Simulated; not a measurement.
# Cu3KSe4, PBE0: a self-consistent calculation at fixed positions

Program: an electronic-structure code (development build), plane waves with its own PAW datasets. The cell is a known structure type with other elements put in, at an estimated volume. It was generated, and needn't be a real material.

## Input

Lengths are in Å, energies in eV and positions fractional. Keys for the starting density, mixing and convergence are left out.

```yaml
crystal:
  lattice:
    - [0.0, 5.799542, 0.0]
    - [5.799542, 0.0, 0.0]
    - [2.899771, 2.899771, -5.77813]
  atoms:
    - { symbol: Cu, position: [0.5, 0.5, 0.0] }
    - { symbol: K, position: [0.0, 0.0, 0.0] }
    - { symbol: Se, position: [0.61081, 0.61081, 0.26258] }
    - { symbol: Se, position: [0.38919, 0.87339, 0.73742] }
    - { symbol: Se, position: [0.12661, 0.12661, 0.26258] }
    - { symbol: Se, position: [0.87339, 0.38919, 0.73742] }
    - { symbol: Cu, position: [0.75, 0.25, 0.5] }
    - { symbol: Cu, position: [0.25, 0.75, 0.5] }
kpoints:
  mp_grid: { grid: [2, 2, 2], shift: [0, 0, 0] }
magnetization:
  spin_polarized: false
scf:
  occupations: { method: fermi_dirac }
hamiltonian:
  pseudopotentials: { kind: paw }
  xc: pbe0
basis:
  ecutwfc: 420
```

## Result

The hybrid ran on the mesh above. Its free energy and density were then corrected to a 4×4×3 mesh, by adding the change that a PBE run showed between the two meshes.

- Free energy: -43291.6492 eV per cell, -5411.4562 eV per atom (its zero depends on the PAW datasets)
- Valence electrons: 130
- k-points at the start of the run: 4
- Spin: not polarised

Electrons near each atom are the smooth valence density's integral over a sphere (radii in Å: Cu 1.40, K 1.40, Se 1.40). The spheres may overlap, only waves up to 11 Å⁻¹ are summed, and the values aren't ionic charges.

| Atom | Electrons |
|---|---|
| Cu 1 | 18.32 |
| K 2 | 8.15 |
| Se 3 | 14.94 |
| Se 4 | 14.94 |
| Se 5 | 14.94 |
| Se 6 | 14.94 |
| Cu 7 | 18.41 |
| Cu 8 | 18.41 |

Long-wave Fourier components of the smooth valence density, as its integral over the cell times exp(-iG·r), in electrons:

| h k l | d, Å | Re | Im |
|---|---|---|---|
| 0 0 1 | 5.778 | -14.6 | 0.00 |
| 0 1 0 | 5.183 | -11.9 | 0.00 |
| 0 1 1 | 5.183 | -11.9 | 0.00 |
| 1 0 0 | 5.183 | -11.9 | 0.00 |
| 1 0 1 | 5.183 | -11.9 | 0.00 |
| 1 1 1 | 4.101 | -9.83 | 0.00 |
| 1 -1 0 | 4.101 | -9.83 | 0.00 |
| 1 1 0 | 3.344 | 51.1 | -46.1 |
| 1 1 2 | 3.344 | 51.1 | 46.1 |
| 1 -1 1 | 3.344 | 51.1 | -46.1 |
| 1 -1 -1 | 3.344 | 51.1 | 46.1 |
| 0 1 2 | 3.209 | -7.75 | 0.00 |
| 0 1 -1 | 3.209 | -7.76 | 0.00 |
| 1 0 2 | 3.209 | -7.75 | 0.00 |

This state isn't known to be the ground state.
